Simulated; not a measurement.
# TiS2NaO8, r2SCAN: a self-consistent calculation at fixed positions

Program: an electronic-structure code (development build), plane waves with its own PAW datasets. The cell is a known structure type with other elements put in, at an estimated volume. It was generated, and needn't be a real material.

## Input

Lengths are in Å, energies in eV and positions fractional. Keys for the starting density, mixing and convergence are left out.

```yaml
crystal:
  lattice:
    - [3.983272, 2.562803, 0.0]
    - [3.983272, -2.562803, 0.0]
    - [0.231278, 0.0, -7.083668]
  atoms:
    - { symbol: Ti, position: [0.0, 0.0, 0.0] }
    - { symbol: S, position: [0.3619, 0.3619, 0.7784] }
    - { symbol: S, position: [0.6381, 0.6381, 0.2216] }
    - { symbol: Na, position: [0.0, 0.0, 0.5] }
    - { symbol: O, position: [0.2401, 0.2401, 0.9378] }
    - { symbol: O, position: [0.7599, 0.7599, 0.0622] }
    - { symbol: O, position: [0.2886, 0.2886, 0.5979] }
    - { symbol: O, position: [0.7114, 0.7114, 0.4021] }
    - { symbol: O, position: [0.7028, 0.236, 0.7974] }
    - { symbol: O, position: [0.764, 0.2972, 0.2026] }
    - { symbol: O, position: [0.2972, 0.764, 0.2026] }
    - { symbol: O, position: [0.236, 0.7028, 0.7974] }
kpoints:
  mp_grid: { grid: [4, 4, 3], shift: [0.0, 0.0, 0.0] }
magnetization:
  spin_polarized: false
scf:
  occupations: { method: fermi_dirac }
  lower_state_search: "off"
hamiltonian:
  pseudopotentials: { kind: paw }
  xc: r2scan
basis:
  ecutwfc: 500
```

## Result

- Free energy: -10355.6323 eV per cell, -862.9694 eV per atom (its zero depends on the PAW datasets)
- Energy extrapolated to zero smearing: -10355.5379 eV per cell
- Valence electrons: 81
- k-points at the start of the run: 17
- Spin: not polarised

Electrons near each atom are the smooth valence density's integral over a sphere (radii in Å: Ti 1.40, S 1.32, Na 1.40, O 0.95). The spheres may overlap, only waves up to 11 Å⁻¹ are summed, and the values aren't ionic charges.

| Atom | Electrons |
|---|---|
| Ti 1 | 11.67 |
| S 2 | 10.48 |
| S 3 | 10.48 |
| Na 4 | 8.23 |
| O 5 | 6.06 |
| O 6 | 6.06 |
| O 7 | 6.02 |
| O 8 | 6.02 |
| O 9 | 6.03 |
| O 10 | 6.03 |
| O 11 | 6.03 |
| O 12 | 6.03 |

Long-wave Fourier components of the smooth valence density, as its integral over the cell times exp(-iG·r), in electrons:

| h k l | d, Å | Re | Im |
|---|---|---|---|
| 0 0 1 | 7.084 | 11.9 | 0.00 |
| 1 0 0 | 4.310 | 7.81 | 0.00 |
| 0 1 0 | 4.310 | 7.81 | 0.00 |
| 1 1 0 | 3.981 | 14.5 | 0.00 |
| 0 1 1 | 3.711 | 16.7 | 0.00 |
| 1 0 1 | 3.711 | 16.7 | 0.00 |
| 0 1 -1 | 3.653 | -11.9 | 0.00 |
| 1 0 -1 | 3.653 | -11.9 | 0.00 |
| 0 0 2 | 3.542 | 3.78 | 0.00 |
| 1 1 1 | 3.520 | -10.3 | 0.00 |
| 1 1 -1 | 3.423 | 18.4 | 0.00 |
| 1 0 2 | 2.760 | 15.9 | 0.00 |
| 0 1 2 | 2.760 | 15.9 | 0.00 |
| 0 1 -2 | 2.713 | 17.0 | 0.00 |

This state isn't known to be the ground state.
